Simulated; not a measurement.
# Co8Fe, PBE: a self-consistent calculation at fixed positions

Program: an electronic-structure code (development build), plane waves with its own PAW datasets. The system is an isolated atom, molecule or cluster in a periodic box.

## Input

Lengths are in Å, energies in eV and positions fractional. Keys for the starting density, mixing and convergence are left out.

```yaml
crystal:
  lattice:
    - [11.678147, 0.0, 0.0]
    - [0.0, 11.998247, 0.0]
    - [0.0, 0.0, 12.023488]
  atoms:
    - { symbol: Co, position: [0.381255251, 0.411549409, 0.368526048] }
    - { symbol: Fe, position: [0.499702552, 0.502351095, 0.504562148] }
    - { symbol: Co, position: [0.372689161, 0.374069614, 0.594315309] }
    - { symbol: Co, position: [0.390766602, 0.637253772, 0.410746132] }
    - { symbol: Co, position: [0.388133573, 0.605074113, 0.632171941] }
    - { symbol: Co, position: [0.618620572, 0.405010206, 0.361984711] }
    - { symbol: Co, position: [0.606772328, 0.362746228, 0.596724409] }
    - { symbol: Co, position: [0.627310839, 0.628508821, 0.408292571] }
    - { symbol: Co, position: [0.621253685, 0.586725841, 0.638015289] }
kpoints:
  mp_grid: { grid: [1, 1, 1], shift: [0.0, 0.0, 0.0] }
magnetization:
  spin_polarized: false
scf:
  occupations: { method: methfessel_paxton, width: 0.0816 }
  lower_state_search: "off"
hamiltonian:
  pseudopotentials: { kind: paw }
  xc: pbe
basis:
  ecutwfc: 420
```

## Result

- Free energy: -45459.9374 eV per cell, -5051.1042 eV per atom (its zero depends on the PAW datasets)
- Energy extrapolated to zero smearing: -45459.8923 eV per cell
- Valence electrons: 152
- k-points at the start of the run: 1
- Spin: not polarised

Electrons near each atom are the smooth valence density's integral over a sphere (radii in Å: Co 1.39, Fe 1.40). The spheres may overlap, only waves up to 11 Å⁻¹ are summed, and the values aren't ionic charges.

| Atom | Electrons |
|---|---|
| Co 1 | 16.02 |
| Fe 2 | 15.89 |
| Co 3 | 16.03 |
| Co 4 | 16.07 |
| Co 5 | 16.06 |
| Co 6 | 15.98 |
| Co 7 | 16.04 |
| Co 8 | 16.01 |
| Co 9 | 16.04 |

Long-wave Fourier components of the smooth valence density, as its integral over the cell times exp(-iG·r), in electrons:

| h k l | d, Å | Re | Im |
|---|---|---|---|
| 0 0 1 | 12.024 | -115 | 1.37 |
| 0 1 0 | 11.998 | -116 | 1.12 |
| 1 0 0 | 11.678 | -114 | 0.49 |
| 0 1 1 | 8.493 | 87.1 | -2.03 |
| 0 1 -1 | 8.493 | 88.2 | -0.48 |
| 1 0 1 | 8.377 | 88.2 | -0.88 |
| 1 0 -1 | 8.377 | 85.9 | 1.95 |
| 1 1 0 | 8.369 | 87.2 | -1.68 |
| 1 -1 0 | 8.369 | 87.6 | 0.15 |
| 1 1 1 | 6.869 | -66.8 | 1.76 |
| 1 1 -1 | 6.869 | -66.6 | -0.13 |
| 1 -1 1 | 6.869 | -68.4 | -0.35 |
| 1 -1 -1 | 6.869 | -66.5 | -1.99 |
| 0 0 2 | 6.012 | 31.7 | -1.63 |

This state isn't known to be the ground state.
